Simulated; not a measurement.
# Sm2P4Cu2, PBE: a self-consistent calculation at fixed positions

Program: an electronic-structure code (development build), plane waves with its own PAW datasets. The cell is strained, with displaced atoms. It was generated, and needn't be a real material.

## Input

Lengths are in Å, energies in eV and positions fractional. Keys for the starting density, mixing and convergence are left out.

```yaml
crystal:
  lattice:
    - [-0.026248, 3.689731, 0.016886]
    - [3.786498, -0.026248, 0.013612]
    - [1.845677, 1.789008, -9.457215]
  atoms:
    - { symbol: Sm, position: [0.149579, 0.136613, 0.770662] }
    - { symbol: Sm, position: [0.859759, 0.885977, 0.233951] }
    - { symbol: P, position: [0.408951, 0.388737, 0.306862] }
    - { symbol: P, position: [0.677625, 0.671524, 0.677015] }
    - { symbol: Cu, position: [0.770036, 0.221728, 0.488551] }
    - { symbol: Cu, position: [0.352853, 0.776646, 0.494655] }
    - { symbol: P, position: [0.648677, 0.949012, 0.987338] }
    - { symbol: P, position: [0.990233, 0.540955, 0.984057] }
kpoints:
  mp_grid: { grid: [5, 5, 2], shift: [0.0, 0.5, 0.5] }
magnetization:
  spin_polarized: false
scf:
  occupations: { method: fermi_dirac }
  lower_state_search: "off"
hamiltonian:
  pseudopotentials: { kind: paw }
  xc: pbe
basis:
  ecutwfc: 420
```

## Result

- Free energy: -32757.8426 eV per cell, -4094.7303 eV per atom (its zero depends on the PAW datasets)
- Energy extrapolated to zero smearing: -32757.1842 eV per cell
- Valence electrons: 90
- k-points at the start of the run: 25
- Spin: not polarised

Electrons near each atom are the smooth valence density's integral over a sphere (radii in Å: Sm 1.40, P 1.39, Cu 1.40). The spheres may overlap, only waves up to 11 Å⁻¹ are summed, and the values aren't ionic charges.

| Atom | Electrons |
|---|---|
| Sm 1 | 14.00 |
| Sm 2 | 14.02 |
| P 3 | 4.84 |
| P 4 | 4.69 |
| Cu 5 | 18.75 |
| Cu 6 | 18.80 |
| P 7 | 4.99 |
| P 8 | 4.87 |

Long-wave Fourier components of the smooth valence density, as its integral over the cell times exp(-iG·r), in electrons:

| h k l | d, Å | Re | Im |
|---|---|---|---|
| 0 0 1 | 9.472 | -27.9 | -1.36 |
| 0 0 2 | 4.736 | 11.8 | 4.99 |
| 0 1 0 | 3.718 | 16.8 | 1.14 |
| 0 1 1 | 3.708 | 7.69 | 0.04 |
| 1 0 0 | 3.628 | 2.76 | 5.85 |
| 1 0 1 | 3.615 | 24.4 | -0.79 |
| 0 1 -1 | 3.258 | -12.2 | 1.13 |
| 0 1 2 | 3.237 | 0.53 | 2.42 |
| 1 0 -1 | 3.198 | -2.01 | -2.51 |
| 1 0 2 | 3.173 | -11.5 | 4.14 |
| 0 0 3 | 3.157 | -28.1 | -2.80 |
| 0 1 -2 | 2.688 | -9.50 | 1.06 |
| 0 1 3 | 2.668 | -21.0 | 1.27 |
| 1 -1 0 | 2.661 | -9.30 | 11.8 |

This state isn't known to be the ground state.
